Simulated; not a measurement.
# Rh2YSi2, HSE06: a self-consistent calculation at fixed positions

Program: an electronic-structure code (development build), plane waves with its own PAW datasets. The cell is strained, with displaced atoms. It was generated, and needn't be a real material.

## Input

Lengths are in Å, energies in eV and positions fractional. Keys for the starting density, mixing and convergence are left out.

```yaml
crystal:
  lattice:
    - [0.050958, 4.036096, 0.010636]
    - [4.092839, 0.050958, 0.021303]
    - [2.045686, 2.03044, -5.225922]
  atoms:
    - { symbol: Rh, position: [0.747876, 0.193848, 0.535497], spin: 1.0 }
    - { symbol: Rh, position: [0.271671, 0.759352, 0.5109], spin: 1.0 }
    - { symbol: "Y", position: [0.027368, 0.003769, 0.002007] }
    - { symbol: Si, position: [0.373038, 0.399989, 0.271414] }
    - { symbol: Si, position: [0.602045, 0.623407, 0.753063] }
kpoints:
  mp_grid: { grid: [3, 3, 2], shift: [0, 0, 0] }
magnetization:
  spin_polarized: true
scf:
  occupations: { method: fermi_dirac }
hamiltonian:
  pseudopotentials: { kind: paw }
  xc: hse06
basis:
  ecutwfc: 420
```

## Result

The hybrid ran on the mesh above. Its free energy and density were then corrected to a 5×5×4 mesh, by adding the change that a PBE run showed between the two meshes.

- Free energy: -17938.8297 eV per cell, -3587.7659 eV per atom (its zero depends on the PAW datasets)
- Valence electrons: 53
- k-points at the start of the run: 10
- Spin: collinear
- Total spin moment of the cell: about 0.1 μB

Electrons near each atom are the smooth valence density's integral over a sphere (radii in Å: Rh 1.40, Y 1.40, Si 1.40). The spheres may overlap, only waves up to 11 Å⁻¹ are summed, and the values aren't ionic charges. The spin moments are the program's own, from other spheres that don't overlap.

| Atom | Electrons | Spin moment, μB |
|---|---|---|
| Rh 1 | 16.61 | 0.06 |
| Rh 2 | 16.64 | 0.06 |
| Y 3 | 8.75 | 0.00 |
| Si 4 | 3.64 | 0.00 |
| Si 5 | 3.97 | 0.00 |

Long-wave Fourier components of the smooth valence density, as its integral over the cell times exp(-iG·r), in electrons:

| h k l | d, Å | Re | Im |
|---|---|---|---|
| 0 0 1 | 5.242 | -20.7 | 4.13 |
| 0 1 0 | 3.825 | 9.02 | 0.83 |
| 0 1 1 | 3.799 | 1.19 | 0.08 |
| 1 0 0 | 3.772 | 1.86 | -1.23 |
| 1 0 1 | 3.760 | 4.19 | -1.22 |
| 1 1 1 | 2.910 | -13.8 | 0.07 |
| 1 -1 0 | 2.838 | -13.4 | 3.84 |
| 0 1 -1 | 2.671 | 0.32 | -1.63 |
| 1 0 -1 | 2.648 | 8.21 | -0.31 |
| 0 1 2 | 2.644 | 6.47 | -0.62 |
| 1 0 2 | 2.635 | 6.83 | -1.46 |
| 0 0 2 | 2.621 | 20.7 | -5.26 |
| 1 1 0 | 2.556 | 21.9 | 0.70 |
| 1 1 2 | 2.533 | 21.4 | -4.54 |

This state isn't known to be the ground state.
